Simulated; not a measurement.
# Bi6As6, a composed functional: a self-consistent calculation at fixed positions

Program: an electronic-structure code (development build), plane waves with its own PAW datasets. The cell is a slab in vacuum. It was generated, and needn't be a real material.

## Input

Lengths are in Å, energies in eV and positions fractional. Keys for the starting density, mixing and convergence are left out.

```yaml
crystal:
  lattice:
    - [4.372113, 0.0, 0.0]
    - [2.246331, 3.653847, 0.0]
    - [0.0, 0.0, 32.669334]
  atoms:
    - { symbol: Bi, position: [0.073075, 0.079116, 0.026197] }
    - { symbol: Bi, position: [0.440754, 0.358093, 0.137441] }
    - { symbol: Bi, position: [0.780352, 0.668505, 0.243996] }
    - { symbol: Bi, position: [0.125474, 0.952275, 0.353977] }
    - { symbol: Bi, position: [0.459319, 0.246733, 0.460929] }
    - { symbol: Bi, position: [0.789571, 0.542569, 0.570554] }
    - { symbol: As, position: [0.792489, 0.696603, 0.081236] }
    - { symbol: As, position: [0.120234, 0.012178, 0.18892] }
    - { symbol: As, position: [0.441132, 0.321586, 0.299782] }
    - { symbol: As, position: [0.79019, 0.613333, 0.408862] }
    - { symbol: As, position: [0.147258, 0.893239, 0.516782] }
    - { symbol: As, position: [0.484072, 0.186214, 0.627742] }
kpoints:
  mp_grid: { grid: [5, 5, 1], shift: [0.0, 0.5, 0.0] }
magnetization:
  spin_polarized: false
scf:
  occupations: { method: gaussian, width: 0.1048 }
  lower_state_search: "off"
hamiltonian:
  pseudopotentials: { kind: paw }
  xc: { exchange: rpbe, correlation: lyp }
basis:
  ecutwfc: 420
```

## Result

- Free energy: -103547.3073 eV per cell, -8628.9423 eV per atom (its zero depends on the PAW datasets)
- Energy extrapolated to zero smearing: -103547.2825 eV per cell
- Valence electrons: 180
- k-points at the start of the run: 13
- Spin: not polarised

Electrons near each atom are the smooth valence density's integral over a sphere (radii in Å: Bi 1.40, As 1.40). The spheres may overlap, only waves up to 11 Å⁻¹ are summed, and the values aren't ionic charges.

| Atom | Electrons |
|---|---|
| Bi 1 | 12.68 |
| Bi 2 | 12.74 |
| Bi 3 | 12.71 |
| Bi 4 | 12.72 |
| Bi 5 | 12.73 |
| Bi 6 | 12.71 |
| As 7 | 13.87 |
| As 8 | 13.94 |
| As 9 | 13.91 |
| As 10 | 13.94 |
| As 11 | 13.90 |
| As 12 | 13.64 |

Long-wave Fourier components of the smooth valence density, as its integral over the cell times exp(-iG·r), in electrons:

| h k l | d, Å | Re | Im |
|---|---|---|---|
| 0 0 1 | 32.669 | -35.8 | -68.8 |
| 0 0 2 | 16.335 | 20.4 | -29.2 |
| 0 0 3 | 10.890 | -3.79 | -1.35 |
| 0 0 4 | 8.167 | -7.62 | -16.9 |
| 0 0 5 | 6.534 | 9.04 | -9.61 |
| 0 0 6 | 5.445 | -1.57 | -0.91 |
| 0 0 7 | 4.667 | -3.45 | -11.9 |
| 0 0 8 | 4.084 | 2.04 | -9.37 |
| 1 1 0 | 3.779 | -6.13 | -2.65 |
| 1 1 1 | 3.754 | -0.80 | -8.81 |
| 1 1 -1 | 3.754 | 4.94 | -4.28 |
| 1 0 0 | 3.724 | 0.40 | 1.60 |
| 1 0 1 | 3.701 | 11.1 | -6.02 |
| 1 0 -1 | 3.701 | 15.0 | 6.97 |

This state isn't known to be the ground state.
